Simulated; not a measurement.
# Zn2Cr4F8, BLYP: a self-consistent calculation at fixed positions

Program: an electronic-structure code (development build), plane waves with its own PAW datasets. The cell is a slab in vacuum. It was generated, and needn't be a real material.

## Input

Lengths are in Å, energies in eV and positions fractional. Keys for the starting density, mixing and convergence are left out.

```yaml
crystal:
  lattice:
    - [6.166243, 0.0, 0.0]
    - [2.931092, 5.412992, 0.0]
    - [0.0, 0.0, 20.99838948]
  atoms:
    - { symbol: Zn, position: [0.354697, 0.367192, 0.55058344], spin: 0.0 }
    - { symbol: Zn, position: [0.01908, 0.036246, 0.49640179], spin: 0.0 }
    - { symbol: Cr, position: [0.532961, 0.530448, 0.40479295], spin: 3.0 }
    - { symbol: Cr, position: [0.043501, 0.515931, 0.40577332], spin: 3.0 }
    - { symbol: Cr, position: [0.695656, 0.696932, 0.52099763], spin: 3.0 }
    - { symbol: Cr, position: [0.532975, 0.028881, 0.40763466], spin: 3.0 }
    - { symbol: F, position: [0.546122, 0.559521, 0.58727919], spin: 0.0 }
    - { symbol: F, position: [0.413878, 0.843534, 0.45985637], spin: 0.0 }
    - { symbol: F, position: [0.35445, 0.375849, 0.45049069], spin: 0.0 }
    - { symbol: F, position: [0.84027, 0.411927, 0.45870627], spin: 0.0 }
    - { symbol: F, position: [0.963619, 0.552725, 0.58376019], spin: 0.0 }
    - { symbol: F, position: [0.835736, 0.845106, 0.45925748], spin: 0.0 }
    - { symbol: F, position: [0.530077, 0.988555, 0.58690579], spin: 0.0 }
    - { symbol: F, position: [0.005792, 0.03982, 0.59520705], spin: 0.0 }
kpoints:
  mp_grid: { grid: [4, 4, 1], shift: [0.5, 0.5, 0.0] }
magnetization:
  spin_polarized: true
scf:
  occupations: { method: fermi_dirac }
hamiltonian:
  pseudopotentials: { kind: paw }
  xc: blyp
efield:
  axis: 3
  dipole_correction: true
basis:
  ecutwfc: 420
```

## Result

- Free energy: -26676.4684 eV per cell, -1905.4620 eV per atom (its zero depends on the PAW datasets)
- Energy extrapolated to zero smearing: -26676.3681 eV per cell
- Valence electrons: 136
- k-points at the start of the run: 8
- Spin: collinear
- Total spin moment of the cell: about 1.3 μB

Electrons near each atom are the smooth valence density's integral over a sphere (radii in Å: Zn 1.40, Cr 1.40, F 0.96). The spheres may overlap, only waves up to 11 Å⁻¹ are summed, and the values aren't ionic charges. The spin moments are the program's own, from other spheres that don't overlap.

| Atom | Electrons | Spin moment, μB |
|---|---|---|
| Zn 1 | 10.84 | 0.00 |
| Zn 2 | 11.01 | 0.00 |
| Cr 3 | 13.25 | 3.22 |
| Cr 4 | 13.31 | 3.13 |
| Cr 5 | 13.56 | -2.60 |
| Cr 6 | 13.34 | -3.15 |
| F 7 | 6.61 | -0.02 |
| F 8 | 6.79 | -0.01 |
| F 9 | 6.80 | 0.03 |
| F 10 | 6.79 | 0.04 |
| F 11 | 6.62 | -0.02 |
| F 12 | 6.79 | -0.01 |
| F 13 | 6.60 | -0.01 |
| F 14 | 6.56 | 0.00 |

Long-wave Fourier components of the smooth valence density, as its integral over the cell times exp(-iG·r), in electrons:

| h k l | d, Å | Re | Im |
|---|---|---|---|
| 0 0 1 | 20.998 | -122 | -10.4 |
| 0 0 2 | 10.499 | 84.3 | 16.7 |
| 0 0 3 | 7.000 | -36.7 | -16.9 |
| 1 0 0 | 5.422 | -14.3 | 10.5 |
| 0 1 0 | 5.413 | -14.7 | 8.73 |
| 1 1 0 | 5.293 | -17.9 | -1.78 |
| 1 0 1 | 5.250 | 12.0 | -4.68 |
| 1 0 -1 | 5.250 | 11.8 | -14.9 |
| 0 0 4 | 5.250 | -5.91 | 12.3 |
| 0 1 1 | 5.242 | 12.6 | -2.59 |
| 0 1 -1 | 5.242 | 11.9 | -13.9 |
| 1 1 1 | 5.132 | 18.4 | 6.98 |
| 1 1 -1 | 5.132 | 13.0 | -2.54 |
| 1 0 2 | 4.818 | -5.84 | 0.30 |

This state isn't known to be the ground state.
